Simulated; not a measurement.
# Mo2As4, PBE with spin-orbit coupling: a self-consistent calculation at fixed positions

Program: an electronic-structure code (development build), plane waves with its own PAW datasets. The cell is strained, with displaced atoms. It was generated, and needn't be a real material.

## Input

Lengths are in Å, energies in eV and positions fractional. Keys for the starting density, mixing and convergence are left out.

```yaml
crystal:
  lattice:
    - [-0.004811, 3.390689, -0.015342]
    - [4.524732, -1.701954, 0.00137]
    - [-0.741776, 1.727716, -6.859196]
  atoms:
    - { symbol: Mo, position: [0.838956, 0.400746, 0.699246] }
    - { symbol: Mo, position: [0.158611, 0.607373, 0.24734] }
    - { symbol: As, position: [0.095592, 0.282853, 0.988545] }
    - { symbol: As, position: [0.894264, 0.740278, 0.018169] }
    - { symbol: As, position: [0.607381, 0.791593, 0.594373] }
    - { symbol: As, position: [0.441885, 0.180625, 0.386794] }
kpoints:
  mp_grid: { grid: [6, 4, 3], shift: [0.0, 0.5, 0.5] }
magnetization:
  noncollinear: true
  spin_orbit: true
scf:
  occupations: { method: fermi_dirac, width: 0.1108 }
hamiltonian:
  pseudopotentials: { kind: paw_fr }
  xc: pbe
basis:
  ecutwfc: 420
```

## Result

- Free energy: -29339.0211 eV per cell, -4889.8369 eV per atom (its zero depends on the PAW datasets)
- Energy extrapolated to zero smearing: -29338.9718 eV per cell
- Valence electrons: 88
- k-points at the start of the run: 36
- Spin: spinor wavefunctions, with every site's spin moment under 0.01 μB

Electrons near each atom are the smooth valence density's integral over a sphere (radii in Å: Mo 1.40, As 1.40). The spheres may overlap, only waves up to 11 Å⁻¹ are summed, and the values aren't ionic charges.

| Atom | Electrons |
|---|---|
| Mo 1 | 12.67 |
| Mo 2 | 13.08 |
| As 3 | 14.59 |
| As 4 | 14.54 |
| As 5 | 14.09 |
| As 6 | 14.05 |

Long-wave Fourier components of the smooth valence density, as its integral over the cell times exp(-iG·r), in electrons:

| h k l | d, Å | Re | Im |
|---|---|---|---|
| 0 0 1 | 6.852 | 1.91 | -2.49 |
| 0 1 0 | 4.497 | -11.7 | 1.43 |
| 0 1 -1 | 3.957 | -7.44 | 2.24 |
| 0 1 1 | 3.589 | -6.60 | -0.74 |
| 0 0 2 | 3.426 | 11.2 | -5.82 |
| 1 -1 1 | 3.124 | 0.91 | 5.04 |
| 1 0 0 | 3.109 | 7.65 | 3.28 |
| 1 0 1 | 3.070 | 11.1 | -3.14 |
| 1 -1 0 | 3.062 | -1.76 | -0.31 |
| 0 1 -2 | 2.876 | -9.15 | -4.31 |
| 1 -1 2 | 2.665 | 33.9 | 2.00 |
| 1 0 -1 | 2.641 | 41.4 | -4.73 |
| 0 1 2 | 2.596 | 25.8 | 5.94 |
| 1 0 2 | 2.570 | 17.3 | -1.47 |

This state isn't known to be the ground state.
